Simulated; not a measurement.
# Hg2SbSe4, r2SCAN: a self-consistent calculation at fixed positions

Program: an electronic-structure code (development build), plane waves with its own PAW datasets. The cell is a known structure type with other elements put in, then strained and with its atoms displaced. It was generated, and needn't be a real material.

## Input

Lengths are in Å, energies in eV and positions fractional. Keys for the starting density, mixing and convergence are left out.

```yaml
crystal:
  lattice:
    - [-0.001955, 5.922027, 0.00342]
    - [5.929841, -0.001955, -0.007901]
    - [2.971775, 2.956646, -5.895957]
  atoms:
    - { symbol: Hg, position: [0.775886, 0.289973, 0.480266] }
    - { symbol: Hg, position: [0.450359, 0.501118, 0.998404] }
    - { symbol: Sb, position: [0.199713, 0.775394, 0.502279] }
    - { symbol: Se, position: [0.140108, 0.686952, 0.225212] }
    - { symbol: Se, position: [0.290194, 0.320772, 0.771191] }
    - { symbol: Se, position: [0.578553, 0.09288, 0.256883] }
    - { symbol: Se, position: [0.841094, 0.857853, 0.799828] }
kpoints:
  mp_grid: { grid: [4, 4, 3], shift: [0.0, 0.5, 0.5] }
magnetization:
  spin_polarized: false
scf:
  occupations: { method: fermi_dirac }
  lower_state_search: "off"
hamiltonian:
  pseudopotentials: { kind: paw }
  xc: r2scan
basis:
  ecutwfc: 500
```

## Result

- Free energy: -56067.2632 eV per cell, -8009.6090 eV per atom (its zero depends on the PAW datasets)
- Energy extrapolated to zero smearing: -56067.2131 eV per cell
- Valence electrons: 119
- k-points at the start of the run: 24
- Spin: not polarised

Electrons near each atom are the smooth valence density's integral over a sphere (radii in Å: Hg 1.40, Sb 1.40, Se 1.40). The spheres may overlap, only waves up to 11 Å⁻¹ are summed, and the values aren't ionic charges.

| Atom | Electrons |
|---|---|
| Hg 1 | 18.49 |
| Hg 2 | 18.64 |
| Sb 3 | 13.18 |
| Se 4 | 15.17 |
| Se 5 | 14.86 |
| Se 6 | 15.08 |
| Se 7 | 15.01 |

Long-wave Fourier components of the smooth valence density, as its integral over the cell times exp(-iG·r), in electrons:

| h k l | d, Å | Re | Im |
|---|---|---|---|
| 0 0 1 | 5.894 | -4.55 | -2.39 |
| 0 1 1 | 5.303 | -9.06 | 4.79 |
| 1 0 0 | 5.294 | -8.93 | -5.93 |
| 0 1 0 | 5.292 | -10.1 | -0.85 |
| 1 0 1 | 5.289 | -18.2 | -3.52 |
| 1 -1 0 | 4.192 | -10.0 | -2.57 |
| 1 1 1 | 4.189 | -9.47 | 0.33 |
| 1 -1 -1 | 3.420 | 47.2 | -36.9 |
| 1 1 2 | 3.416 | 42.0 | -39.9 |
| 1 1 0 | 3.413 | 22.4 | 39.6 |
| 1 -1 1 | 3.412 | 31.2 | 57.1 |
| 0 1 2 | 3.279 | -16.7 | -0.39 |
| 1 0 -1 | 3.276 | -14.9 | -14.0 |
| 1 0 2 | 3.272 | -16.1 | 5.62 |

This state isn't known to be the ground state.
